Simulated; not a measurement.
# LaRbO2, PBE with spin-orbit coupling: a self-consistent calculation at fixed positions

Program: an electronic-structure code (development build), plane waves with its own PAW datasets. The cell is strained, with displaced atoms. It was generated, and needn't be a real material.

## Input

Lengths are in Å, energies in eV and positions fractional. Keys for the starting density, mixing and convergence are left out.

```yaml
crystal:
  lattice:
    - [3.692784, -0.00654, 0.058928]
    - [-1.852056, 3.135594, 0.016078]
    - [0.106953, -1.996138, 6.600447]
  atoms:
    - { symbol: La, position: [0.540921, 0.01038, 0.493861] }
    - { symbol: Rb, position: [0.978152, 0.021903, 0.981509] }
    - { symbol: O, position: [0.272602, 0.44592, 0.658431] }
    - { symbol: O, position: [0.725346, 0.526049, 0.336029] }
kpoints:
  mp_grid: { grid: [6, 6, 3], shift: [0.0, 0.5, 0.0] }
magnetization:
  noncollinear: true
  spin_orbit: true
scf:
  occupations: { method: gaussian, width: 0.2156 }
hamiltonian:
  pseudopotentials: { kind: paw_fr }
  xc: pbe
basis:
  ecutwfc: 420
```

## Result

- Free energy: -10662.8430 eV per cell, -2665.7107 eV per atom (its zero depends on the PAW datasets)
- Energy extrapolated to zero smearing: -10662.8430 eV per cell
- Valence electrons: 32
- k-points at the start of the run: 54
- Spin: spinor wavefunctions, with every site's spin moment under 0.01 μB

Electrons near each atom are the smooth valence density's integral over a sphere (radii in Å: La 1.40, Rb 1.40, O 0.95). The spheres may overlap, only waves up to 11 Å⁻¹ are summed, and the values aren't ionic charges.

| Atom | Electrons |
|---|---|
| La 1 | 8.54 |
| Rb 2 | 7.49 |
| O 3 | 5.68 |
| O 4 | 5.70 |

Long-wave Fourier components of the smooth valence density, as the integral over the cell of the density times exp(-iG·r), in electrons:

| h k l | d, Å | Re | Im |
|---|---|---|---|
| 0 0 1 | 6.626 | -7.58 | 0.42 |
| 0 0 2 | 3.313 | 4.94 | 1.27 |
| 1 0 0 | 3.155 | -1.31 | 1.73 |
| 1 -1 0 | 3.140 | 3.62 | 1.75 |
| 0 1 -1 | 3.080 | 2.74 | -0.44 |
| 1 -1 1 | 3.045 | -1.06 | 1.56 |
| 0 1 0 | 3.011 | -0.62 | -1.64 |
| 1 0 -1 | 2.988 | 1.05 | -1.02 |
| 1 0 1 | 2.727 | 14.9 | 0.35 |
| 1 -1 -1 | 2.667 | 11.6 | -0.67 |
| 0 1 -2 | 2.616 | 11.8 | -1.39 |
| 1 -1 2 | 2.502 | 5.03 | 1.62 |
| 0 1 1 | 2.495 | 5.89 | 0.60 |
| 1 0 -2 | 2.432 | 7.70 | 0.40 |

This state isn't known to be the ground state.
